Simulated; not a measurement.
# F3Ni, r2SCAN: a self-consistent calculation at fixed positions

Program: an electronic-structure code (development build), plane waves with its own PAW datasets. The cell is a known structure type with other elements put in, at an estimated volume. It was generated, and needn't be a real material.

## Input

Lengths are in Å, energies in eV and positions fractional. Keys for the starting density, mixing and convergence are left out.

```yaml
crystal:
  lattice:
    - [3.80526946, 0.0, 0.0]
    - [0.0, 3.80526946, 0.0]
    - [0.0, 0.0, 3.80526946]
  atoms:
    - { symbol: F, position: [0.5, 0.0, 0.0] }
    - { symbol: F, position: [0.0, 0.5, 0.0] }
    - { symbol: F, position: [0.0, 0.0, 0.5] }
    - { symbol: Ni, position: [0.0, 0.0, 0.0] }
kpoints:
  mp_grid: { grid: [5, 5, 5], shift: [0.0, 0.0, 0.0] }
magnetization:
  spin_polarized: false
scf:
  occupations: { method: tetrahedron }
  lower_state_search: "off"
hamiltonian:
  pseudopotentials: { kind: paw }
  xc: r2scan
basis:
  ecutwfc: 500
```

## Result

- Free energy: -8272.8220 eV per cell, -2068.2055 eV per atom (its zero depends on the PAW datasets)
- Valence electrons: 39
- k-points at the start of the run: 10
- Spin: not polarised

Electrons near each atom are the smooth valence density's integral over a sphere (radii in Å: F 0.96, Ni 1.38). The spheres may overlap, only waves up to 11 Å⁻¹ are summed, and the values aren't ionic charges.

| Atom | Electrons |
|---|---|
| F 1 | 6.70 |
| F 2 | 6.70 |
| F 3 | 6.70 |
| Ni 4 | 18.11 |

Long-wave Fourier components of the smooth valence density, as the integral over the cell of the density times exp(-iG·r), in electrons:

| h k l | d, Å | Re | Im |
|---|---|---|---|
| 0 0 1 | 3.805 | 20.5 | 0.00 |
| 0 1 0 | 3.805 | 20.5 | 0.00 |
| 1 0 0 | 3.805 | 20.5 | 0.00 |
| 0 1 1 | 2.691 | 7.44 | 0.00 |
| 0 1 -1 | 2.691 | 7.44 | 0.00 |
| 1 0 1 | 2.691 | 7.44 | 0.00 |
| 1 0 -1 | 2.691 | 7.44 | 0.00 |
| 1 1 0 | 2.691 | 7.44 | 0.00 |
| 1 -1 0 | 2.691 | 7.44 | 0.00 |
| 1 1 1 | 2.197 | -1.89 | 0.00 |
| 1 1 -1 | 2.197 | -1.89 | 0.00 |
| 1 -1 1 | 2.197 | -1.89 | 0.00 |
| 1 -1 -1 | 2.197 | -1.89 | 0.00 |
| 0 0 2 | 1.903 | 21.3 | 0.00 |

This state isn't known to be the ground state. Spin polarisation was switched off, and a magnetic state may lie much lower.
